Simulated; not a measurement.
# InKRb2F6, a composed functional: a self-consistent calculation at fixed positions

Program: an electronic-structure code (development build), plane waves with its own PAW datasets. The cell is strained, with displaced atoms. It was generated, and needn't be a real material.

## Input

Lengths are in Å, energies in eV and positions fractional. Keys for the starting density, mixing and convergence are left out.

```yaml
crystal:
  lattice:
    - [-0.000104, 4.55556, 4.562103]
    - [4.560453, -0.001569, 4.563569]
    - [4.562271, 4.558844, -0.003388]
  atoms:
    - { symbol: In, position: [0.996004, 0.002699, 0.99072] }
    - { symbol: K, position: [0.454897, 0.528157, 0.480838] }
    - { symbol: Rb, position: [0.237255, 0.21485, 0.273895] }
    - { symbol: Rb, position: [0.731797, 0.765736, 0.782206] }
    - { symbol: F, position: [0.238721, 0.229063, 0.772077] }
    - { symbol: F, position: [0.78412, 0.765415, 0.195435] }
    - { symbol: F, position: [0.737765, 0.247837, 0.258637] }
    - { symbol: F, position: [0.179992, 0.762931, 0.775583] }
    - { symbol: F, position: [0.241738, 0.769365, 0.213695] }
    - { symbol: F, position: [0.781145, 0.22481, 0.746538] }
kpoints:
  mp_grid: { grid: [4, 4, 4], shift: [0.0, 0.0, 0.0] }
magnetization:
  spin_polarized: false
scf:
  occupations: { method: fermi_dirac }
  lower_state_search: "off"
hamiltonian:
  pseudopotentials: { kind: paw }
  xc: { exchange: r2scan, correlation: pbe }
basis:
  ecutwfc: 500
```

## Result

- Free energy: -18579.5602 eV per cell, -1857.9560 eV per atom (its zero depends on the PAW datasets)
- Energy extrapolated to zero smearing: -18579.5602 eV per cell
- Valence electrons: 82
- k-points at the start of the run: 36
- Spin: not polarised

Electrons near each atom are the smooth valence density's integral over a sphere (radii in Å: In 1.40, K 1.40, Rb 1.40, F 0.96). The spheres may overlap, only waves up to 11 Å⁻¹ are summed, and the values aren't ionic charges.

| Atom | Electrons |
|---|---|
| In 1 | 11.46 |
| K 2 | 8.04 |
| Rb 3 | 7.45 |
| Rb 4 | 7.46 |
| F 5 | 6.74 |
| F 6 | 6.76 |
| F 7 | 6.72 |
| F 8 | 6.76 |
| F 9 | 6.76 |
| F 10 | 6.74 |

Long-wave Fourier components of the smooth valence density, as its integral over the cell times exp(-iG·r), in electrons:

| h k l | d, Å | Re | Im |
|---|---|---|---|
| 0 0 1 | 5.270 | 8.69 | 0.11 |
| 0 1 0 | 5.267 | 9.31 | 1.23 |
| 1 0 0 | 5.265 | 8.99 | -1.35 |
| 1 1 1 | 5.265 | 1.27 | -0.92 |
| 1 1 0 | 4.564 | 17.4 | 1.73 |
| 0 1 1 | 4.561 | 17.2 | 6.62 |
| 1 0 1 | 4.558 | 16.6 | 6.07 |
| 1 0 -1 | 3.227 | 12.3 | -1.37 |
| 0 1 -1 | 3.227 | 11.5 | 2.92 |
| 1 2 1 | 3.226 | 10.5 | 0.33 |
| 1 1 2 | 3.225 | 10.2 | 0.43 |
| 1 -1 0 | 3.224 | 11.3 | -0.20 |
| 2 1 1 | 3.224 | 9.28 | 8.48 |
| 1 1 -1 | 2.753 | 1.19 | 1.20 |

This state isn't known to be the ground state.
